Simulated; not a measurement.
# LaHf2CoO5, a composed functional: a self-consistent calculation at fixed positions

Program: an electronic-structure code (development build), plane waves with its own PAW datasets. The cell is a known structure type with other elements put in, then strained and with its atoms displaced. It was generated, and needn't be a real material.

## Input

Lengths are in Å, energies in eV and positions fractional. Keys for the starting density, mixing and convergence are left out.

```yaml
crystal:
  lattice:
    - [0.029273, 5.587554, -0.091936]
    - [3.486997, 0.018833, 0.003621]
    - [1.752554, 2.894344, -5.565875]
  atoms:
    - { symbol: La, position: [0.01229, 0.97866, 0.003153] }
    - { symbol: Hf, position: [0.720385, 0.197984, 0.559609] }
    - { symbol: Hf, position: [0.310169, 0.848582, 0.40214] }
    - { symbol: Co, position: [0.489808, 0.501861, 0.987576] }
    - { symbol: O, position: [0.474471, 0.973071, 0.003714] }
    - { symbol: O, position: [0.162128, 0.335619, 0.270889] }
    - { symbol: O, position: [0.567012, 0.333011, 0.291663] }
    - { symbol: O, position: [0.865503, 0.706283, 0.746449] }
    - { symbol: O, position: [0.440271, 0.729671, 0.680374] }
kpoints:
  mp_grid: { grid: [4, 5, 3], shift: [0.0, 0.0, 0.0] }
magnetization:
  spin_polarized: false
scf:
  occupations: { method: fermi_dirac }
  lower_state_search: "off"
hamiltonian:
  pseudopotentials: { kind: paw }
  xc: { exchange: pbe, correlation: lyp }
basis:
  ecutwfc: 420
```

## Result

- Free energy: -45637.1149 eV per cell, -5070.7905 eV per atom (its zero depends on the PAW datasets)
- Energy extrapolated to zero smearing: -45637.0163 eV per cell
- Valence electrons: 110
- k-points at the start of the run: 31
- Spin: not polarised

Electrons near each atom are the smooth valence density's integral over a sphere (radii in Å: La 1.40, Hf 1.40, Co 1.39, O 0.95). The spheres may overlap, only waves up to 11 Å⁻¹ are summed, and the values aren't ionic charges.

| Atom | Electrons |
|---|---|
| La 1 | 8.30 |
| Hf 2 | 24.17 |
| Hf 3 | 24.38 |
| Co 4 | 18.63 |
| O 5 | 5.96 |
| O 6 | 5.82 |
| O 7 | 5.82 |
| O 8 | 5.71 |
| O 9 | 5.81 |

Long-wave Fourier components of the smooth valence density, as its integral over the cell times exp(-iG·r), in electrons:

| h k l | d, Å | Re | Im |
|---|---|---|---|
| 0 0 1 | 5.519 | -15.4 | -4.16 |
| 1 0 1 | 5.051 | -24.0 | -2.11 |
| 1 0 0 | 4.919 | -28.7 | -1.51 |
| 0 1 0 | 3.327 | 6.21 | 0.33 |
| 0 1 1 | 3.323 | -18.7 | 2.60 |
| 1 0 2 | 3.120 | 9.88 | 1.00 |
| 1 0 -1 | 3.027 | 17.2 | -6.37 |
| 1 1 1 | 2.972 | -17.9 | 4.32 |
| 1 -1 0 | 2.944 | -17.9 | -1.50 |
| 2 0 1 | 2.792 | 36.9 | 2.23 |
| 0 0 2 | 2.760 | 22.5 | 5.73 |
| 1 1 2 | 2.634 | 41.0 | -1.02 |
| 1 -1 1 | 2.618 | 34.0 | 3.31 |
| 1 1 0 | 2.600 | 30.5 | -5.42 |

This state isn't known to be the ground state.
